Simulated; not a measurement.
# O6CoMoBa2, PBE: a self-consistent calculation at fixed positions

Program: an electronic-structure code (development build), plane waves with its own PAW datasets. The cell is a known structure type with other elements put in, at an estimated volume. It was generated, and needn't be a real material.

## Input

Lengths are in Å, energies in eV and positions fractional. Keys for the starting density, mixing and convergence are left out.

```yaml
crystal:
  lattice:
    - [0.0, 5.7218, 0.0]
    - [5.7218, 0.0, 0.0]
    - [2.8609, 2.8609, -4.089219]
  atoms:
    - { symbol: O, position: [0.2282, 0.2897, 0.0] }
    - { symbol: O, position: [0.2897, 0.7718, 0.0] }
    - { symbol: O, position: [0.7718, 0.7103, 0.0] }
    - { symbol: O, position: [0.7103, 0.2282, 0.0] }
    - { symbol: Co, position: [0.0, 0.0, 0.0] }
    - { symbol: Mo, position: [0.5, 0.5, 0.0] }
    - { symbol: Ba, position: [0.75, 0.25, 0.5] }
    - { symbol: Ba, position: [0.25, 0.75, 0.5] }
    - { symbol: O, position: [0.2575, 0.2575, 0.485] }
    - { symbol: O, position: [0.7425, 0.7425, 0.515] }
kpoints:
  mp_grid: { grid: [4, 4, 5], shift: [0.5, 0.5, 0.5] }
magnetization:
  spin_polarized: false
scf:
  occupations: { method: fermi_dirac }
  lower_state_search: "off"
hamiltonian:
  pseudopotentials: { kind: paw }
  xc: pbe
basis:
  ecutwfc: 420
```

## Result

- Free energy: -25392.3502 eV per cell, -2539.2350 eV per atom (its zero depends on the PAW datasets)
- Energy extrapolated to zero smearing: -25392.2947 eV per cell
- Valence electrons: 87
- k-points at the start of the run: 40
- Spin: not polarised

Electrons near each atom are the smooth valence density's integral over a sphere (radii in Å: O 0.95, Co 1.39, Mo 1.40, Ba 1.40). The spheres may overlap, only waves up to 11 Å⁻¹ are summed, and the values aren't ionic charges.

| Atom | Electrons |
|---|---|
| O 1 | 5.67 |
| O 2 | 5.67 |
| O 3 | 5.67 |
| O 4 | 5.67 |
| Co 5 | 16.53 |
| Mo 6 | 13.35 |
| Ba 7 | 7.44 |
| Ba 8 | 7.44 |
| O 9 | 5.66 |
| O 10 | 5.66 |

Long-wave Fourier components of the smooth valence density, as its integral over the cell times exp(-iG·r), in electrons:

| h k l | d, Å | Re | Im |
|---|---|---|---|
| 0 1 0 | 4.688 | 2.56 | 0.00 |
| 0 1 1 | 4.688 | 2.56 | 0.00 |
| 1 0 0 | 4.688 | 2.56 | 0.00 |
| 1 0 1 | 4.688 | 2.56 | 0.00 |
| 0 0 1 | 4.089 | 23.4 | 0.00 |
| 1 1 1 | 4.046 | 22.6 | 0.00 |
| 1 -1 0 | 4.046 | 22.6 | 0.00 |
| 1 1 0 | 2.876 | 16.4 | 0.00 |
| 1 1 2 | 2.876 | 16.4 | 0.00 |
| 1 -1 1 | 2.876 | 16.4 | 0.00 |
| 1 -1 -1 | 2.876 | 16.4 | 0.00 |
| 0 2 1 | 2.861 | 18.3 | 0.00 |
| 2 0 1 | 2.861 | 18.3 | 0.00 |
| 0 1 2 | 2.461 | 5.46 | 0.00 |

This state isn't known to be the ground state.
